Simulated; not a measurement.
# SrCd6Ti, PBE: a self-consistent calculation at fixed positions

Program: an electronic-structure code (development build), plane waves with its own PAW datasets. The cell is a known structure type with other elements put in, at an estimated volume. It was generated, and needn't be a real material.

## Input

Lengths are in Å, energies in eV and positions fractional. Keys for the starting density, mixing and convergence are left out.

```yaml
crystal:
  lattice:
    - [3.521668, 2.033231, 5.750858]
    - [-3.521668, 2.033231, 5.750858]
    - [-3.521668, -6.099705, 0.0]
  atoms:
    - { symbol: Sr, position: [0.0, 0.5, 0.5] }
    - { symbol: Cd, position: [0.468, 0.724, 0.234] }
    - { symbol: Cd, position: [0.958, 0.234, 0.724] }
    - { symbol: Cd, position: [0.958, 0.234, 0.234] }
    - { symbol: Cd, position: [0.532, 0.276, 0.766] }
    - { symbol: Cd, position: [0.042, 0.766, 0.766] }
    - { symbol: Cd, position: [0.042, 0.766, 0.276] }
    - { symbol: Ti, position: [0.0, 0.0, 0.0] }
kpoints:
  mp_grid: { grid: [4, 3, 3], shift: [0.5, 0.0, 0.0] }
magnetization:
  spin_polarized: false
scf:
  occupations: { method: methfessel_paxton, width: 0.1013 }
  lower_state_search: "off"
hamiltonian:
  pseudopotentials: { kind: paw }
  xc: pbe
basis:
  ecutwfc: 420
```

## Result

- Free energy: -55558.4678 eV per cell, -6944.8085 eV per atom (its zero depends on the PAW datasets)
- Energy extrapolated to zero smearing: -55558.4657 eV per cell
- Valence electrons: 142
- k-points at the start of the run: 18
- Spin: not polarised

Electrons near each atom are the smooth valence density's integral over a sphere (radii in Å: Sr 1.40, Cd 1.40, Ti 1.40). The spheres may overlap, only waves up to 11 Å⁻¹ are summed, and the values aren't ionic charges.

| Atom | Electrons |
|---|---|
| Sr 1 | 8.50 |
| Cd 2 | 18.93 |
| Cd 3 | 18.93 |
| Cd 4 | 18.93 |
| Cd 5 | 18.93 |
| Cd 6 | 18.93 |
| Cd 7 | 18.93 |
| Ti 8 | 11.86 |

Long-wave Fourier components of the smooth valence density, as its integral over the cell times exp(-iG·r), in electrons:

| h k l | d, Å | Re | Im |
|---|---|---|---|
| 1 0 -1 | 5.751 | 4.03 | 0.00 |
| 0 1 0 | 5.751 | 4.03 | 0.00 |
| 0 0 1 | 5.751 | 4.02 | 0.00 |
| 1 1 0 | 5.751 | 40.4 | 0.00 |
| 1 1 -1 | 4.980 | 49.2 | 0.00 |
| 0 1 1 | 4.980 | 49.2 | 0.00 |
| 1 0 0 | 4.980 | 49.2 | 0.00 |
| 1 0 -2 | 3.522 | -15.7 | 0.00 |
| 1 -1 -1 | 3.522 | -15.7 | 0.00 |
| 0 1 -1 | 3.522 | -15.7 | 0.00 |
| 1 1 1 | 3.522 | -13.6 | 0.00 |
| 2 1 -1 | 3.522 | -13.6 | 0.00 |
| 1 2 0 | 3.522 | -13.6 | 0.00 |
| 1 1 -2 | 3.003 | -7.24 | 0.00 |

This state isn't known to be the ground state.
